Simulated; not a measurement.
# Hg4Na4O6, PBE: a self-consistent calculation at fixed positions

Program: an electronic-structure code (development build), plane waves with its own PAW datasets. The cell is a known structure type with other elements put in, at an estimated volume. It was generated, and needn't be a real material.

## Input

Lengths are in Å, energies in eV and positions fractional. Keys for the starting density, mixing and convergence are left out.

```yaml
crystal:
  lattice:
    - [6.239725, 0.0, 0.0]
    - [0.0, 6.381244, 0.0]
    - [-2.919237, 0.0, 5.595875]
  atoms:
    - { symbol: Hg, position: [0.335, 0.122, 0.073] }
    - { symbol: Hg, position: [0.665, 0.622, 0.427] }
    - { symbol: Hg, position: [0.665, 0.878, 0.927] }
    - { symbol: Hg, position: [0.335, 0.378, 0.573] }
    - { symbol: Na, position: [0.152, 0.846, 0.411] }
    - { symbol: Na, position: [0.848, 0.346, 0.089] }
    - { symbol: Na, position: [0.848, 0.154, 0.589] }
    - { symbol: Na, position: [0.152, 0.654, 0.911] }
    - { symbol: O, position: [0.372, 0.425, 0.247] }
    - { symbol: O, position: [0.628, 0.925, 0.253] }
    - { symbol: O, position: [0.628, 0.575, 0.753] }
    - { symbol: O, position: [0.372, 0.075, 0.747] }
    - { symbol: O, position: [0.0, 0.0, 0.0] }
    - { symbol: O, position: [0.0, 0.5, 0.5] }
kpoints:
  mp_grid: { grid: [3, 3, 3], shift: [0.5, 0.0, 0.5] }
magnetization:
  spin_polarized: false
scf:
  occupations: { method: gaussian, width: 0.0412 }
  lower_state_search: "off"
hamiltonian:
  pseudopotentials: { kind: paw }
  xc: pbe
basis:
  ecutwfc: 420
```

## Result

- Free energy: -64596.3791 eV per cell, -4614.0271 eV per atom (its zero depends on the PAW datasets)
- Energy extrapolated to zero smearing: -64596.3773 eV per cell
- Valence electrons: 152
- k-points at the start of the run: 10
- Spin: not polarised

Electrons near each atom are the smooth valence density's integral over a sphere (radii in Å: Hg 1.40, Na 1.40, O 0.95). The spheres may overlap, only waves up to 11 Å⁻¹ are summed, and the values aren't ionic charges.

| Atom | Electrons |
|---|---|
| Hg 1 | 18.88 |
| Hg 2 | 18.88 |
| Hg 3 | 18.88 |
| Hg 4 | 18.88 |
| Na 5 | 8.27 |
| Na 6 | 8.27 |
| Na 7 | 8.27 |
| Na 8 | 8.27 |
| O 9 | 5.62 |
| O 10 | 5.62 |
| O 11 | 5.62 |
| O 12 | 5.62 |
| O 13 | 5.64 |
| O 14 | 5.64 |

Long-wave Fourier components of the smooth valence density, as its integral over the cell times exp(-iG·r), in electrons:

| h k l | d, Å | Re | Im |
|---|---|---|---|
| 1 0 0 | 5.532 | -20.7 | 0.00 |
| 0 1 1 | 4.207 | 35.8 | 0.00 |
| 0 1 -1 | 4.207 | 35.8 | 0.00 |
| 1 1 0 | 4.180 | -23.8 | 0.00 |
| 1 -1 0 | 4.180 | 23.8 | 0.00 |
| 1 1 -1 | 4.107 | -6.86 | 0.00 |
| 1 -1 -1 | 4.107 | -6.86 | 0.00 |
| 0 2 0 | 3.191 | 12.7 | 0.00 |
| 1 0 -2 | 3.152 | 29.1 | 0.00 |
| 1 1 1 | 2.898 | -22.6 | 0.00 |
| 1 -1 1 | 2.898 | -22.6 | 0.00 |
| 1 1 -2 | 2.826 | -6.33 | 0.00 |
| 1 -1 -2 | 2.826 | 6.33 | 0.00 |
| 2 1 -1 | 2.801 | 7.60 | 0.00 |

This state isn't known to be the ground state.
